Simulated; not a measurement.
# Pt2Bi2Se2, r2SCAN: a self-consistent calculation at fixed positions

Program: an electronic-structure code (development build), plane waves with its own PAW datasets. The cell is a known structure type with other elements put in, at an estimated volume. It was generated, and needn't be a real material. It carries a charge of -1 e.

## Input

Lengths are in Å, energies in eV and positions fractional. Keys for the starting density, mixing and convergence are left out.

```yaml
crystal:
  lattice:
    - [4.601279, 0.0, 0.0]
    - [-2.30064, 3.984828, 0.0]
    - [0.0, 0.0, 9.188928]
  atoms:
    - { symbol: Pt, position: [0.3333, 0.6667, 0.75] }
    - { symbol: Pt, position: [0.6666, 0.3333, 0.25] }
    - { symbol: Bi, position: [0.3333, 0.6667, 0.25] }
    - { symbol: Bi, position: [0.6666, 0.3333, 0.75] }
    - { symbol: Se, position: [0.0, 0.0, 0.0] }
    - { symbol: Se, position: [0.0, 0.0, 0.5] }
kpoints:
  mp_grid: { grid: [5, 5, 2], shift: [0.0, 0.0, 0.5] }
magnetization:
  spin_polarized: false
scf:
  occupations: { method: fermi_dirac, width: 0.0358 }
  lower_state_search: "off"
hamiltonian:
  pseudopotentials: { kind: paw }
  xc: r2scan
total_charge: -1
basis:
  ecutwfc: 500
```

## Result

- Free energy: -60839.6083 eV per cell, -10139.9347 eV per atom (its zero depends on the PAW datasets)
- Energy extrapolated to zero smearing: -60839.6027 eV per cell
- Valence electrons: 99
- k-points at the start of the run: 9
- Spin: not polarised

Electrons near each atom are the smooth valence density's integral over a sphere (radii in Å: Pt 1.40, Bi 1.40, Se 1.40). The spheres may overlap, only waves up to 11 Å⁻¹ are summed, and the values aren't ionic charges.

| Atom | Electrons |
|---|---|
| Pt 1 | 17.04 |
| Pt 2 | 17.04 |
| Bi 3 | 12.84 |
| Bi 4 | 12.84 |
| Se 5 | 14.76 |
| Se 6 | 14.76 |

Long-wave Fourier components of the smooth valence density, as the integral over the cell of the density times exp(-iG·r), in electrons:

| h k l | d, Å | Re | Im |
|---|---|---|---|
| 0 0 2 | 4.595 | -23.9 | 0.00 |
| 0 1 0 | 3.985 | 1.92 | 0.00 |
| 1 0 0 | 3.985 | 1.90 | -0.01 |
| 1 -1 0 | 3.985 | 1.90 | -0.01 |
| 0 1 1 | 3.656 | -5.90 | 0.00 |
| 0 1 -1 | 3.656 | 5.90 | 0.00 |
| 1 0 1 | 3.656 | 5.90 | 0.00 |
| 1 0 -1 | 3.656 | -5.90 | 0.00 |
| 1 -1 1 | 3.656 | -5.90 | 0.00 |
| 1 -1 -1 | 3.656 | 5.90 | 0.00 |
| 0 1 2 | 3.010 | 40.6 | 0.00 |
| 0 1 -2 | 3.010 | 40.6 | 0.00 |
| 1 0 2 | 3.010 | 40.6 | 0.01 |
| 1 0 -2 | 3.010 | 40.6 | 0.01 |

This state isn't known to be the ground state.
